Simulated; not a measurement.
# P2B2, r2SCAN: a self-consistent calculation at fixed positions

Program: an electronic-structure code (development build), plane waves with its own PAW datasets. The cell is a slab in vacuum. It was generated, and needn't be a real material.

## Input

Lengths are in Å, energies in eV and positions fractional. Keys for the starting density, mixing and convergence are left out.

```yaml
crystal:
  lattice:
    - [3.107114, 0.0, 0.0]
    - [1.553202, -2.80065, 0.0]
    - [0.0, 0.0, 20.47448084]
  atoms:
    - { symbol: P, position: [0.498577, 0.473711, 0.45566671] }
    - { symbol: P, position: [0.791392, 0.793754, 0.58484906] }
    - { symbol: B, position: [0.136228, 0.130528, 0.41515094] }
    - { symbol: B, position: [0.458474, 0.479287, 0.54714378] }
kpoints:
  mp_grid: { grid: [7, 6, 1], shift: [0.5, 0.0, 0.0] }
magnetization:
  spin_polarized: false
scf:
  occupations: { method: gaussian, width: 0.1055 }
  lower_state_search: "off"
hamiltonian:
  pseudopotentials: { kind: paw }
  xc: r2scan
efield:
  axis: 3
  dipole_correction: true
basis:
  ecutwfc: 500
```

## Result

- Free energy: -1829.7513 eV per cell, -457.4378 eV per atom (its zero depends on the PAW datasets)
- Energy extrapolated to zero smearing: -1829.7466 eV per cell
- Valence electrons: 16
- k-points at the start of the run: 22
- Spin: not polarised

Electrons near each atom are the smooth valence density's integral over a sphere (radii in Å: P 1.39, B 1.15). The spheres may overlap, only waves up to 11 Å⁻¹ are summed, and the values aren't ionic charges.

| Atom | Electrons |
|---|---|
| P 1 | 5.14 |
| P 2 | 4.83 |
| B 3 | 2.79 |
| B 4 | 3.29 |

Long-wave Fourier components of the smooth valence density, as its integral over the cell times exp(-iG·r), in electrons:

| h k l | d, Å | Re | Im |
|---|---|---|---|
| 0 0 1 | 20.474 | -14.3 | 0.52 |
| 0 0 2 | 10.237 | 9.74 | -0.72 |
| 0 0 3 | 6.825 | -4.16 | 0.51 |
| 0 0 4 | 5.119 | -0.65 | -0.03 |
| 0 0 5 | 4.095 | 3.57 | -0.43 |
| 0 0 6 | 3.412 | -4.48 | 0.61 |
| 0 0 7 | 2.925 | 3.92 | -0.47 |
| 0 1 0 | 2.801 | -1.58 | 0.22 |
| 0 1 1 | 2.775 | 0.42 | -0.27 |
| 0 1 -1 | 2.775 | 2.75 | 0.02 |
| 1 0 0 | 2.717 | -1.49 | 0.22 |
| 1 1 0 | 2.717 | 1.16 | 0.37 |
| 0 1 2 | 2.701 | 0.33 | 0.17 |
| 0 1 -2 | 2.701 | -3.46 | -0.35 |

This state isn't known to be the ground state.
